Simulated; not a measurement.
# CuC2N2S2, PBE +U: a self-consistent calculation at fixed positions

Program: an electronic-structure code (development build), plane waves with its own PAW datasets. The cell matches entry 1559345 of the Crystallography Open Database, at 1.026 times its volume per atom.

## Input

Lengths are in Å, energies in eV and positions fractional. Keys for the starting density, mixing and convergence are left out.

```yaml
crystal:
  lattice:
    - [3.949789, 0.0, 0.0]
    - [1.674865, 5.232051, 0.0]
    - [0.525753, 1.114637, 5.994743]
  atoms:
    - { symbol: Cu, position: [0.0, 0.0, 0.0] }
    - { symbol: C, position: [0.22451, 0.51547, 0.78756] }
    - { symbol: C, position: [0.77549, 0.48453, 0.21244] }
    - { symbol: "N", position: [0.84415, 0.28463, 0.15861] }
    - { symbol: "N", position: [0.15585, 0.71537, 0.84139] }
    - { symbol: S, position: [0.32667, 0.22294, 0.71543] }
    - { symbol: S, position: [0.67333, 0.77706, 0.28457] }
kpoints:
  mp_grid: { grid: [5, 4, 3], shift: [0.0, 0.0, 0.5] }
magnetization:
  spin_polarized: false
scf:
  occupations: { method: fermi_dirac }
  lower_state_search: "off"
hamiltonian:
  pseudopotentials: { kind: paw }
  xc: pbe
  hubbard:
    projectors: all-electron-ortho-atomic
    sites: [{ species: Cu, l: d, u_eff: 1.59 }]
basis:
  ecutwfc: 420
```

## Result

- Free energy: -9696.6835 eV per cell, -1385.2405 eV per atom (its zero depends on the PAW datasets)
- Energy extrapolated to zero smearing: -9696.6339 eV per cell
- Valence electrons: 49
- k-points at the start of the run: 31
- Spin: not polarised

Electrons near each atom are the smooth valence density's integral over a sphere (radii in Å: Cu 1.40, C 1.06, N 1.02, S 1.32). The spheres may overlap, only waves up to 11 Å⁻¹ are summed, and the values aren't ionic charges.

| Atom | Electrons |
|---|---|
| Cu 1 | 18.78 |
| C 2 | 4.85 |
| C 3 | 4.85 |
| N 4 | 5.39 |
| N 5 | 5.39 |
| S 6 | 5.56 |
| S 7 | 5.56 |

Eigenvalues of the Hubbard occupation matrices (for one spin):

- Cu 1 3d: 0.81 0.98 0.99 0.99 1.00

Long-wave Fourier components of the smooth valence density, as the integral over the cell of the density times exp(-iG·r), in electrons:

| h k l | d, Å | Re | Im |
|---|---|---|---|
| 0 0 1 | 5.995 | 21.9 | 0.00 |
| 0 1 0 | 5.144 | 10.3 | 0.00 |
| 0 1 1 | 4.313 | 14.2 | 0.00 |
| 1 0 0 | 3.760 | 17.8 | 0.00 |
| 0 1 -1 | 3.593 | 13.5 | 0.00 |
| 1 1 0 | 3.580 | 14.1 | 0.00 |
| 1 1 1 | 3.304 | 7.99 | 0.00 |
| 1 0 1 | 3.225 | 32.1 | 0.00 |
| 1 0 -1 | 3.148 | 3.45 | 0.00 |
| 0 0 2 | 2.997 | 3.18 | 0.00 |
| 1 1 -1 | 2.885 | 27.1 | 0.00 |
| 0 1 2 | 2.824 | 9.86 | 0.00 |
| 1 -1 0 | 2.682 | 10.4 | 0.00 |
| 0 2 0 | 2.572 | 7.92 | 0.00 |

This state isn't known to be the ground state.
